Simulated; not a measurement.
# F6RuNa, a composed functional: a self-consistent calculation at fixed positions

Program: an electronic-structure code (development build), plane waves with its own PAW datasets. The cell is a known structure type with other elements put in, at an estimated volume. It was generated, and needn't be a real material.

## Input

Lengths are in Å, energies in eV and positions fractional. Keys for the starting density, mixing and convergence are left out.

```yaml
crystal:
  lattice:
    - [0.0, 4.061382, 4.061382]
    - [4.061382, 0.0, 4.061382]
    - [4.061382, 4.061382, 0.0]
  atoms:
    - { symbol: F, position: [0.788, 0.212, 0.212] }
    - { symbol: F, position: [0.212, 0.788, 0.212] }
    - { symbol: F, position: [0.212, 0.788, 0.788] }
    - { symbol: F, position: [0.788, 0.212, 0.788] }
    - { symbol: F, position: [0.212, 0.212, 0.788] }
    - { symbol: F, position: [0.788, 0.788, 0.212] }
    - { symbol: Ru, position: [0.0, 0.0, 0.0] }
    - { symbol: Na, position: [0.5, 0.5, 0.5] }
kpoints:
  mp_grid: { grid: [2, 2, 2], shift: [0, 0, 0] }
magnetization:
  spin_polarized: false
scf:
  occupations: { method: fermi_dirac }
hamiltonian:
  pseudopotentials: { kind: paw }
  xc: { exchange: pbe, correlation: pbe, exx: { coeff: 0.311 } }
basis:
  ecutwfc: 420
```

## Result

The hybrid ran on the mesh above. Its free energy and density were then corrected to a 4×4×4 mesh, by adding the change that a PBE run showed between the two meshes.

- Free energy: -12211.3927 eV per cell, -1526.4241 eV per atom (its zero depends on the PAW datasets)
- Valence electrons: 67
- k-points at the start of the run: 3
- Spin: not polarised

Electrons near each atom are the smooth valence density's integral over a sphere (radii in Å: F 0.96, Ru 1.40, Na 1.40). The spheres may overlap, only waves up to 11 Å⁻¹ are summed, and the values aren't ionic charges.

| Atom | Electrons |
|---|---|
| F 1 | 6.88 |
| F 2 | 6.88 |
| F 3 | 6.88 |
| F 4 | 6.88 |
| F 5 | 6.88 |
| F 6 | 6.88 |
| Ru 7 | 18.75 |
| Na 8 | 8.27 |

Long-wave Fourier components of the smooth valence density, as the integral over the cell of the density times exp(-iG·r), in electrons:

| h k l | d, Å | Re | Im |
|---|---|---|---|
| 0 0 1 | 4.690 | 13.7 | 0.00 |
| 0 1 0 | 4.690 | 13.7 | 0.00 |
| 1 0 0 | 4.690 | 13.7 | 0.00 |
| 1 1 1 | 4.690 | 13.7 | 0.00 |
| 0 1 1 | 4.061 | 32.4 | 0.00 |
| 1 0 1 | 4.061 | 32.4 | 0.00 |
| 1 1 0 | 4.061 | 32.4 | 0.00 |
| 1 2 1 | 2.872 | 7.14 | 0.00 |
| 2 1 1 | 2.872 | 7.14 | 0.00 |
| 0 1 -1 | 2.872 | 7.14 | 0.00 |
| 1 0 -1 | 2.872 | 7.14 | 0.00 |
| 1 1 2 | 2.872 | 7.14 | 0.00 |
| 1 -1 0 | 2.872 | 7.14 | 0.00 |
| 0 1 2 | 2.449 | -0.26 | 0.00 |

This state isn't known to be the ground state.
